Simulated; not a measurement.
# In4Ca2Be4, r2SCAN: a self-consistent calculation at fixed positions

Program: an electronic-structure code (development build), plane waves with its own PAW datasets. The cell is a known structure type with other elements put in, then strained and with its atoms displaced. It was generated, and needn't be a real material.

## Input

Lengths are in Å, energies in eV and positions fractional. Keys for the starting density, mixing and convergence are left out.

```yaml
crystal:
  lattice:
    - [4.170937, -0.034859, -0.032691]
    - [-0.034859, 4.191818, -0.160101]
    - [-0.08067, -0.395076, 10.455939]
  atoms:
    - { symbol: In, position: [0.250755, 0.24988, 0.334056] }
    - { symbol: In, position: [0.630766, 0.808783, 0.61078] }
    - { symbol: Ca, position: [0.19156, 0.169295, 0.765157] }
    - { symbol: Ca, position: [0.759734, 0.73608, 0.227762] }
    - { symbol: Be, position: [0.307216, 0.302331, 0.080277] }
    - { symbol: Be, position: [0.702133, 0.779951, 0.925214] }
    - { symbol: In, position: [0.72883, 0.287259, 0.998767] }
    - { symbol: In, position: [0.299307, 0.785292, 0.988528] }
    - { symbol: Be, position: [0.719853, 0.292725, 0.4986] }
    - { symbol: Be, position: [0.274966, 0.755543, 0.494403] }
kpoints:
  mp_grid: { grid: [4, 4, 2], shift: [0.5, 0.5, 0.0] }
magnetization:
  spin_polarized: false
scf:
  occupations: { method: fermi_dirac }
  lower_state_search: "off"
hamiltonian:
  pseudopotentials: { kind: paw }
  xc: r2scan
basis:
  ecutwfc: 500
```

## Result

- Free energy: -26456.5462 eV per cell, -2645.6546 eV per atom (its zero depends on the PAW datasets)
- Energy extrapolated to zero smearing: -26456.5053 eV per cell
- Valence electrons: 80
- k-points at the start of the run: 16
- Spin: not polarised

Electrons near each atom are the smooth valence density's integral over a sphere (radii in Å: In 1.40, Ca 1.40, Be 1.31). The spheres may overlap, only waves up to 11 Å⁻¹ are summed, and the values aren't ionic charges.

| Atom | Electrons |
|---|---|
| In 1 | 11.58 |
| In 2 | 11.88 |
| Ca 3 | 8.50 |
| Ca 4 | 8.52 |
| Be 5 | 2.56 |
| Be 6 | 2.98 |
| In 7 | 12.13 |
| In 8 | 12.17 |
| Be 9 | 1.66 |
| Be 10 | 2.18 |

Long-wave Fourier components of the smooth valence density, as its integral over the cell times exp(-iG·r), in electrons:

| h k l | d, Å | Re | Im |
|---|---|---|---|
| 0 0 1 | 10.432 | 10.7 | -1.85 |
| 0 0 2 | 5.216 | 6.64 | -0.17 |
| 0 1 0 | 4.182 | 5.78 | 0.39 |
| 1 0 0 | 4.170 | -8.94 | -1.70 |
| 0 1 -1 | 3.988 | 0.10 | -8.14 |
| 1 0 -1 | 3.894 | 0.60 | 2.42 |
| 1 0 1 | 3.850 | 1.17 | -1.87 |
| 0 1 1 | 3.784 | -4.70 | 4.76 |
| 0 0 3 | 3.477 | 23.8 | 9.00 |
| 0 1 -2 | 3.391 | -17.5 | 6.57 |
| 1 0 -2 | 3.284 | -23.1 | -0.19 |
| 1 0 2 | 3.231 | 7.86 | 10.5 |
| 0 1 2 | 3.148 | 12.4 | 3.12 |
| 1 -1 0 | 2.979 | 7.30 | 3.20 |

This state isn't known to be the ground state.
